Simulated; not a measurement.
# C3LaPd2, r2SCAN +U: a self-consistent calculation at fixed positions

Program: an electronic-structure code (development build), plane waves with its own PAW datasets. The cell is a known structure type with other elements put in, at an estimated volume. It was generated, and needn't be a real material.

## Input

Lengths are in Å, energies in eV and positions fractional. Keys for the starting density, mixing and convergence are left out.

```yaml
crystal:
  lattice:
    - [4.823479, 0.0, 0.0]
    - [-2.411739, 4.177256, 0.0]
    - [0.0, 0.0, 3.788541]
  atoms:
    - { symbol: C, position: [0.5, 0.0, 0.5] }
    - { symbol: C, position: [0.5, 0.5, 0.5] }
    - { symbol: C, position: [0.0, 0.5, 0.5] }
    - { symbol: La, position: [0.0, 0.0, 0.0] }
    - { symbol: Pd, position: [0.3333, 0.6667, 0.0] }
    - { symbol: Pd, position: [0.6666, 0.3333, 0.0] }
kpoints:
  mp_grid: { grid: [4, 4, 5], shift: [0.0, 0.0, 0.0] }
magnetization:
  spin_polarized: false
scf:
  occupations: { method: fermi_dirac, width: 0.0672 }
  lower_state_search: "off"
hamiltonian:
  pseudopotentials: { kind: paw }
  xc: r2scan
  hubbard:
    projectors: all-electron-ortho-atomic
    sites: [{ species: Pd, l: d, u_eff: 2.44 }]
basis:
  ecutwfc: 500
```

## Result

- Free energy: -20980.3188 eV per cell, -3496.7198 eV per atom (its zero depends on the PAW datasets)
- Energy extrapolated to zero smearing: -20980.2992 eV per cell
- Valence electrons: 59
- k-points at the start of the run: 21
- Spin: not polarised

Electrons near each atom are the smooth valence density's integral over a sphere (radii in Å: C 1.06, La 1.40, Pd 1.40). The spheres may overlap, only waves up to 11 Å⁻¹ are summed, and the values aren't ionic charges.

| Atom | Electrons |
|---|---|
| C 1 | 3.35 |
| C 2 | 3.35 |
| C 3 | 3.35 |
| La 4 | 8.41 |
| Pd 5 | 17.74 |
| Pd 6 | 17.74 |

Eigenvalues of the Hubbard occupation matrices (for one spin):

- Pd 5 4d: 0.87 0.87 0.92 0.94 0.94
- Pd 6 4d: 0.87 0.87 0.92 0.94 0.94

Long-wave Fourier components of the smooth valence density, as its integral over the cell times exp(-iG·r), in electrons:

| h k l | d, Å | Re | Im |
|---|---|---|---|
| 0 1 0 | 4.177 | -11.0 | 0.00 |
| 1 -1 0 | 4.177 | -11.0 | 0.00 |
| 1 0 0 | 4.177 | -11.0 | 0.00 |
| 0 0 1 | 3.788 | 24.5 | 0.00 |
| 0 1 1 | 2.806 | -5.49 | 0.00 |
| 0 1 -1 | 2.806 | -5.49 | 0.00 |
| 1 0 1 | 2.806 | -5.49 | 0.00 |
| 1 0 -1 | 2.806 | -5.49 | 0.00 |
| 1 -1 1 | 2.806 | -5.49 | 0.00 |
| 1 -1 -1 | 2.806 | -5.49 | 0.00 |
| 1 -2 0 | 2.412 | 19.6 | 0.01 |
| 1 1 0 | 2.412 | 19.6 | 0.01 |
| 2 -1 0 | 2.412 | 19.6 | 0.01 |
| 0 2 0 | 2.089 | -2.67 | 0.00 |

This state isn't known to be the ground state.
